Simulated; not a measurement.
# CaO4, r2SCAN: a self-consistent calculation at fixed positions

Program: an electronic-structure code (development build), plane waves with its own PAW datasets. The system is an isolated atom, molecule or cluster in a periodic box.

## Input

Lengths are in Å, energies in eV and positions fractional. Keys for the starting density, mixing and convergence are left out.

```yaml
crystal:
  lattice:
    - [10.12726, 0.0, 0.0]
    - [0.0, 10.226089, 0.0]
    - [0.0, 0.0, 10.50593]
  atoms:
    - { symbol: Ca, position: [0.558859342, 0.463538798, 0.518453896] }
    - { symbol: O, position: [0.35130331, 0.481983386, 0.55366904] }
    - { symbol: O, position: [0.647659, 0.347908147, 0.661358879] }
    - { symbol: O, position: [0.64869669, 0.652091853, 0.520298481] }
    - { symbol: O, position: [0.592020068, 0.373828286, 0.338641121] }
kpoints:
  mp_grid: { grid: [1, 1, 1], shift: [0.0, 0.0, 0.0] }
magnetization:
  spin_polarized: false
scf:
  occupations: { method: fermi_dirac }
  lower_state_search: "off"
hamiltonian:
  pseudopotentials: { kind: paw }
  xc: r2scan
basis:
  ecutwfc: 500
```

## Result

- Free energy: -4076.2361 eV per cell, -815.2472 eV per atom (its zero depends on the PAW datasets)
- Energy extrapolated to zero smearing: -4075.7648 eV per cell
- Valence electrons: 34
- k-points at the start of the run: 1
- Spin: not polarised

Electrons near each atom are the smooth valence density's integral over a sphere (radii in Å: Ca 1.40, O 0.95). The spheres may overlap, only waves up to 11 Å⁻¹ are summed, and the values aren't ionic charges.

| Atom | Electrons |
|---|---|
| Ca 1 | 8.89 |
| O 2 | 5.22 |
| O 3 | 5.23 |
| O 4 | 5.23 |
| O 5 | 5.23 |

Long-wave Fourier components of the smooth valence density, as its integral over the cell times exp(-iG·r), in electrons:

| h k l | d, Å | Re | Im |
|---|---|---|---|
| 0 0 1 | 10.506 | -26.7 | 3.77 |
| 0 1 0 | 10.226 | -25.6 | -6.94 |
| 1 0 0 | 10.127 | -23.9 | 11.2 |
| 0 1 1 | 7.328 | 21.1 | -0.19 |
| 0 1 -1 | 7.328 | 20.4 | 5.14 |
| 1 0 1 | 7.291 | 18.2 | -8.65 |
| 1 0 -1 | 7.291 | 19.5 | -6.06 |
| 1 1 0 | 7.196 | 20.8 | -0.23 |
| 1 -1 0 | 7.196 | 16.0 | -11.5 |
| 1 1 1 | 5.937 | -14.5 | 2.82 |
| 1 1 -1 | 5.937 | -14.7 | -0.64 |
| 1 -1 1 | 5.937 | -16.4 | 6.51 |
| 1 -1 -1 | 5.937 | -14.4 | 5.87 |
| 0 0 2 | 5.253 | 12.2 | -6.60 |

This state isn't known to be the ground state.
